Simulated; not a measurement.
# LiHg, PBE: a self-consistent calculation at fixed positions

Program: an electronic-structure code (development build), plane waves with its own PAW datasets. The cell is strained, with displaced atoms. It was generated, and needn't be a real material.

## Input

Lengths are in Å, energies in eV and positions fractional. Keys for the starting density, mixing and convergence are left out.

```yaml
crystal:
  lattice:
    - [3.333551, 0.040817, -0.004211]
    - [0.040817, 3.206304, 0.02306]
    - [-0.004211, 0.02306, 3.146501]
  atoms:
    - { symbol: Li, position: [0.444497, 0.534366, 0.430315] }
    - { symbol: Hg, position: [0.961323, 0.008185, 0.998769] }
kpoints:
  mp_grid: { grid: [5, 6, 6], shift: [0.5, 0.5, 0.0] }
magnetization:
  spin_polarized: false
scf:
  occupations: { method: fermi_dirac }
  lower_state_search: "off"
hamiltonian:
  pseudopotentials: { kind: paw }
  xc: pbe
basis:
  ecutwfc: 420
```

## Result

- Free energy: -14018.8050 eV per cell, -7009.4025 eV per atom (its zero depends on the PAW datasets)
- Energy extrapolated to zero smearing: -14018.7961 eV per cell
- Valence electrons: 23
- k-points at the start of the run: 90
- Spin: not polarised

Electrons near each atom are the smooth valence density's integral over a sphere (radii in Å: Li 1.40, Hg 1.40). The spheres may overlap, only waves up to 11 Å⁻¹ are summed, and the values aren't ionic charges.

| Atom | Electrons |
|---|---|
| Li 1 | 2.91 |
| Hg 2 | 18.63 |

Long-wave Fourier components of the smooth valence density, as its integral over the cell times exp(-iG·r), in electrons:

| h k l | d, Å | Re | Im |
|---|---|---|---|
| 1 0 0 | 3.333 | 11.3 | 2.58 |
| 0 1 0 | 3.205 | 11.3 | -0.25 |
| 0 0 1 | 3.146 | 11.3 | -0.73 |
| 1 1 0 | 2.340 | 11.0 | 2.05 |
| 1 0 -1 | 2.291 | 10.7 | 2.05 |
| 1 0 1 | 2.284 | 10.2 | 3.44 |
| 1 -1 0 | 2.282 | 10.3 | 3.55 |
| 0 1 1 | 2.262 | 10.8 | -0.06 |
| 0 1 -1 | 2.229 | 10.3 | -1.48 |
| 1 1 1 | 1.885 | 5.65 | 0.60 |
| 1 1 -1 | 1.870 | 5.42 | 1.70 |
| 1 -1 -1 | 1.858 | 5.13 | 1.75 |
| 1 -1 1 | 1.837 | 5.62 | 0.79 |
| 2 0 0 | 1.666 | 5.92 | 3.44 |

This state isn't known to be the ground state.
